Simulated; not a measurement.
# PbDyAu, r2SCAN: a self-consistent calculation at fixed positions

Program: an electronic-structure code (development build), plane waves with its own PAW datasets. The cell is a slab in vacuum. It was generated, and needn't be a real material.

## Input

Lengths are in Å, energies in eV and positions fractional. Keys for the starting density, mixing and convergence are left out.

```yaml
crystal:
  lattice:
    - [6.565041, 0.0, 0.0]
    - [0.031263, -4.613593, 0.0]
    - [0.0, 0.0, 17.21162504]
  atoms:
    - { symbol: Pb, position: [0.287248, 0.280473, 0.49914339] }
    - { symbol: Dy, position: [0.764486, 0.274979, 0.49385227] }
    - { symbol: Au, position: [0.499818, 0.69646, 0.50614774] }
kpoints:
  mp_grid: { grid: [3, 4, 1], shift: [0.5, 0.5, 0.0] }
magnetization:
  spin_polarized: true
scf:
  occupations: { method: fermi_dirac }
hamiltonian:
  pseudopotentials: { kind: paw }
  xc: r2scan
efield:
  axis: 3
  dipole_correction: true
  amplitude: -0.044
basis:
  ecutwfc: 500
```

## Result

- Free energy: -35700.4370 eV per cell, -11900.1457 eV per atom (its zero depends on the PAW datasets)
- Energy extrapolated to zero smearing: -35700.3474 eV per cell
- Valence electrons: 53
- k-points at the start of the run: 6
- Spin: collinear
- Total spin moment of the cell: about 4.8 μB

Electrons near each atom are the smooth valence density's integral over a sphere (radii in Å: Pb 1.40, Dy 1.40, Au 1.40). The spheres may overlap, only waves up to 11 Å⁻¹ are summed, and the values aren't ionic charges. The spin moments are the program's own, from other spheres that don't overlap.

| Atom | Electrons | Spin moment, μB |
|---|---|---|
| Pb 1 | 12.22 | 0.01 |
| Dy 2 | 17.81 | 4.42 |
| Au 3 | 18.08 | 0.00 |

Long-wave Fourier components of the smooth valence density, as the integral over the cell of the density times exp(-iG·r), in electrons:

| h k l | d, Å | Re | Im |
|---|---|---|---|
| 0 0 1 | 17.212 | -52.0 | -0.08 |
| 0 0 2 | 8.606 | 49.1 | 0.16 |
| 1 0 0 | 6.565 | -18.5 | 5.56 |
| 1 0 1 | 6.134 | 18.7 | -6.28 |
| 1 0 -1 | 6.134 | 17.6 | -4.88 |
| 0 0 3 | 5.737 | -44.9 | -0.25 |
| 1 0 2 | 5.220 | -18.3 | 6.94 |
| 1 0 -2 | 5.220 | -16.1 | 4.29 |
| 0 1 0 | 4.614 | -9.53 | -11.2 |
| 0 1 1 | 4.456 | 8.19 | 11.0 |
| 0 1 -1 | 4.456 | 10.6 | 11.2 |
| 1 0 3 | 4.320 | 17.3 | -7.47 |
| 1 0 -3 | 4.320 | 14.1 | -3.78 |
| 0 0 4 | 4.303 | 40.1 | 0.35 |

This state isn't known to be the ground state. An open f shell has many self-consistent states, and a run often ends in a higher one.
